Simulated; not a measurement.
# K2Er2Cu2N8, a composed functional: a self-consistent calculation at fixed positions

Program: an electronic-structure code (development build), plane waves with its own PAW datasets. The cell is a known structure type with other elements put in, at an estimated volume. It was generated, and needn't be a real material.

## Input

Lengths are in Å, energies in eV and positions fractional. Keys for the starting density, mixing and convergence are left out.

```yaml
crystal:
  lattice:
    - [3.76552988, 0.0, 0.0]
    - [0.0, 3.76552988, 0.0]
    - [0.0, 0.0, 13.20295245]
  atoms:
    - { symbol: K, position: [0.25, 0.25, 0.595] }
    - { symbol: K, position: [0.75, 0.75, 0.405] }
    - { symbol: Er, position: [0.25, 0.25, 0.89446] }
    - { symbol: Er, position: [0.75, 0.75, 0.10554] }
    - { symbol: Cu, position: [0.75, 0.75, 0.74203] }
    - { symbol: Cu, position: [0.25, 0.25, 0.25797] }
    - { symbol: "N", position: [0.75, 0.25, 0.7723] }
    - { symbol: "N", position: [0.25, 0.75, 0.7723] }
    - { symbol: "N", position: [0.25, 0.75, 0.2277] }
    - { symbol: "N", position: [0.75, 0.25, 0.2277] }
    - { symbol: "N", position: [0.25, 0.25, 0.3897] }
    - { symbol: "N", position: [0.75, 0.75, 0.6103] }
    - { symbol: "N", position: [0.25, 0.25, 0.0681] }
    - { symbol: "N", position: [0.75, 0.75, 0.9319] }
kpoints:
  mp_grid: { grid: [5, 5, 2], shift: [0.0, 0.0, 0.0] }
magnetization:
  spin_polarized: false
scf:
  occupations: { method: fermi_dirac, width: 0.0247 }
  lower_state_search: "off"
hamiltonian:
  pseudopotentials: { kind: paw }
  xc: { exchange: slater, correlation: lda }
basis:
  ecutwfc: 420
```

## Result

- Free energy: -42807.8542 eV per cell, -3057.7039 eV per atom (its zero depends on the PAW datasets)
- Energy extrapolated to zero smearing: -42807.8200 eV per cell
- Valence electrons: 140
- k-points at the start of the run: 12
- Spin: not polarised

Electrons near each atom are the smooth valence density's integral over a sphere (radii in Å: K 1.40, Er 1.40, Cu 1.40, N 1.02). The spheres may overlap, only waves up to 11 Å⁻¹ are summed, and the values aren't ionic charges.

| Atom | Electrons |
|---|---|
| K 1 | 7.96 |
| K 2 | 7.96 |
| Er 3 | 20.02 |
| Er 4 | 20.02 |
| Cu 5 | 19.99 |
| Cu 6 | 19.99 |
| N 7 | 4.60 |
| N 8 | 4.60 |
| N 9 | 4.60 |
| N 10 | 4.60 |
| N 11 | 4.60 |
| N 12 | 4.60 |
| N 13 | 4.47 |
| N 14 | 4.47 |

Long-wave Fourier components of the smooth valence density, as its integral over the cell times exp(-iG·r), in electrons:

| h k l | d, Å | Re | Im |
|---|---|---|---|
| 0 0 1 | 13.203 | 21.6 | 0.00 |
| 0 0 2 | 6.601 | -30.0 | 0.00 |
| 0 0 3 | 4.401 | -6.73 | 0.00 |
| 0 1 1 | 3.621 | -12.4 | 0.00 |
| 0 1 -1 | 3.621 | 12.4 | 0.00 |
| 1 0 1 | 3.621 | -12.4 | 0.00 |
| 1 0 -1 | 3.621 | 12.4 | 0.00 |
| 0 0 4 | 3.301 | -1.55 | 0.00 |
| 0 1 2 | 3.271 | 24.2 | 0.00 |
| 0 1 -2 | 3.271 | -24.2 | 0.00 |
| 1 0 2 | 3.271 | 24.2 | 0.00 |
| 1 0 -2 | 3.271 | -24.2 | 0.00 |
| 0 1 3 | 2.861 | 51.0 | 0.00 |
| 0 1 -3 | 2.861 | -51.0 | 0.00 |

This state isn't known to be the ground state.
